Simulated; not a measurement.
# MnO3Pb, r2SCAN: a self-consistent calculation at fixed positions

Program: an electronic-structure code (development build), plane waves with its own PAW datasets. The cell is a known structure type with other elements put in, at an estimated volume. It was generated, and needn't be a real material.

## Input

Lengths are in Å, energies in eV and positions fractional. Keys for the starting density, mixing and convergence are left out.

```yaml
crystal:
  lattice:
    - [3.8350627, 0.0, 0.0]
    - [0.0, 3.8350627, 0.0]
    - [0.0, 0.0, 3.86724988]
  atoms:
    - { symbol: Mn, position: [0.5, 0.5, 0.51] }
    - { symbol: O, position: [0.5, 0.0, 0.479] }
    - { symbol: O, position: [0.0, 0.5, 0.479] }
    - { symbol: O, position: [0.5, 0.5, 0.978] }
    - { symbol: Pb, position: [0.0, 0.0, 0.0] }
kpoints:
  mp_grid: { grid: [5, 5, 5], shift: [0.5, 0.5, 0.0] }
magnetization:
  spin_polarized: false
scf:
  occupations: { method: fermi_dirac }
  lower_state_search: "off"
hamiltonian:
  pseudopotentials: { kind: paw }
  xc: r2scan
basis:
  ecutwfc: 500
```

## Result

- Free energy: -17529.2539 eV per cell, -3505.8508 eV per atom (its zero depends on the PAW datasets)
- Energy extrapolated to zero smearing: -17529.1667 eV per cell
- Valence electrons: 47
- k-points at the start of the run: 18
- Spin: not polarised

Electrons near each atom are the smooth valence density's integral over a sphere (radii in Å: Mn 1.40, O 0.95, Pb 1.40). The spheres may overlap, only waves up to 11 Å⁻¹ are summed, and the values aren't ionic charges.

| Atom | Electrons |
|---|---|
| Mn 1 | 15.73 |
| O 2 | 5.69 |
| O 3 | 5.69 |
| O 4 | 5.70 |
| Pb 5 | 11.77 |

Long-wave Fourier components of the smooth valence density, as the integral over the cell of the density times exp(-iG·r), in electrons:

| h k l | d, Å | Re | Im |
|---|---|---|---|
| 0 0 1 | 3.867 | -7.43 | 0.12 |
| 0 1 0 | 3.835 | -7.47 | 0.00 |
| 1 0 0 | 3.835 | -7.47 | 0.00 |
| 0 1 1 | 2.723 | 12.1 | -1.20 |
| 0 1 -1 | 2.723 | 12.1 | 1.20 |
| 1 0 1 | 2.723 | 12.1 | -1.20 |
| 1 0 -1 | 2.723 | 12.1 | 1.20 |
| 1 1 0 | 2.712 | 12.1 | 0.00 |
| 1 -1 0 | 2.712 | 12.1 | 0.00 |
| 1 1 1 | 2.220 | 7.19 | 1.94 |
| 1 1 -1 | 2.220 | 7.19 | -1.94 |
| 1 -1 1 | 2.220 | 7.19 | 1.94 |
| 1 -1 -1 | 2.220 | 7.19 | -1.94 |
| 0 0 2 | 1.934 | 19.5 | 1.39 |

This state isn't known to be the ground state. Spin polarisation was switched off, and a magnetic state may lie much lower.
